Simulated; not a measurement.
# Gd2C2O6, PBE: a self-consistent calculation at fixed positions

Program: an electronic-structure code (development build), plane waves with its own PAW datasets. The cell is a known structure type with other elements put in, at an estimated volume. It was generated, and needn't be a real material.

## Input

Lengths are in Å, energies in eV and positions fractional. Keys for the starting density, mixing and convergence are left out.

```yaml
crystal:
  lattice:
    - [5.06098031, 0.0, 0.0]
    - [-2.53048965, 4.38294111, 0.0]
    - [-2.53048965, 1.4609807, 5.91564752]
  atoms:
    - { symbol: Gd, position: [0.0, 0.0, 0.0], spin: 7.0 }
    - { symbol: Gd, position: [0.5, 0.5, 0.5], spin: -7.0 }
    - { symbol: C, position: [0.25, 0.75, 0.75] }
    - { symbol: C, position: [0.75, 0.25, 0.25] }
    - { symbol: O, position: [0.4992, 0.75, 0.75] }
    - { symbol: O, position: [0.25, 0.9992, 0.75] }
    - { symbol: O, position: [0.0008, 0.5008, 0.75] }
    - { symbol: O, position: [0.5008, 0.25, 0.25] }
    - { symbol: O, position: [0.75, 0.0008, 0.25] }
    - { symbol: O, position: [0.9992, 0.4992, 0.25] }
kpoints:
  mp_grid: { grid: [4, 4, 3], shift: [0.5, 0.5, 0.5] }
magnetization:
  spin_polarized: true
scf:
  occupations: { method: fermi_dirac, width: 0.0773 }
hamiltonian:
  pseudopotentials: { kind: paw }
  xc: pbe
basis:
  ecutwfc: 420
```

## Result

- Free energy: -22575.3925 eV per cell, -2257.5393 eV per atom (its zero depends on the PAW datasets)
- Energy extrapolated to zero smearing: -22575.2741 eV per cell
- Valence electrons: 80
- k-points at the start of the run: 24
- Spin: collinear
- Total spin moment of the cell: about 0.0 μB

Electrons near each atom are the smooth valence density's integral over a sphere (radii in Å: Gd 1.40, C 1.06, O 0.95). The spheres may overlap, only waves up to 11 Å⁻¹ are summed, and the values aren't ionic charges. The spin moments are the program's own, from other spheres that don't overlap.

| Atom | Electrons | Spin moment, μB |
|---|---|---|
| Gd 1 | 15.79 | 6.42 |
| Gd 2 | 15.80 | -6.42 |
| C 3 | 6.32 | 0.00 |
| C 4 | 6.32 | 0.00 |
| O 5 | 6.03 | 0.00 |
| O 6 | 6.03 | 0.00 |
| O 7 | 6.03 | 0.00 |
| O 8 | 6.03 | 0.00 |
| O 9 | 6.03 | 0.00 |
| O 10 | 6.03 | 0.00 |

Long-wave Fourier components of the smooth valence density, as its integral over the cell times exp(-iG·r), in electrons:

| h k l | d, Å | Re | Im |
|---|---|---|---|
| 0 1 1 | 3.930 | 9.93 | 0.00 |
| 1 0 -1 | 3.930 | 9.93 | 0.00 |
| 1 -1 0 | 3.930 | 9.93 | 0.00 |
| 0 1 -1 | 3.118 | 35.3 | 0.00 |
| 1 -1 -2 | 3.118 | 35.3 | 0.00 |
| 1 0 1 | 3.118 | 35.3 | 0.00 |
| 0 0 2 | 2.958 | -9.90 | 0.00 |
| 1 1 0 | 2.530 | 13.4 | 0.00 |
| 1 -2 -1 | 2.530 | 13.4 | 0.00 |
| 2 -1 -1 | 2.530 | 13.4 | 0.00 |
| 1 -2 0 | 2.327 | 14.7 | 0.00 |
| 1 1 1 | 2.327 | 14.7 | 0.00 |
| 1 1 -1 | 2.327 | -14.7 | 0.00 |
| 1 -2 -2 | 2.327 | -14.7 | 0.00 |

This state isn't known to be the ground state.
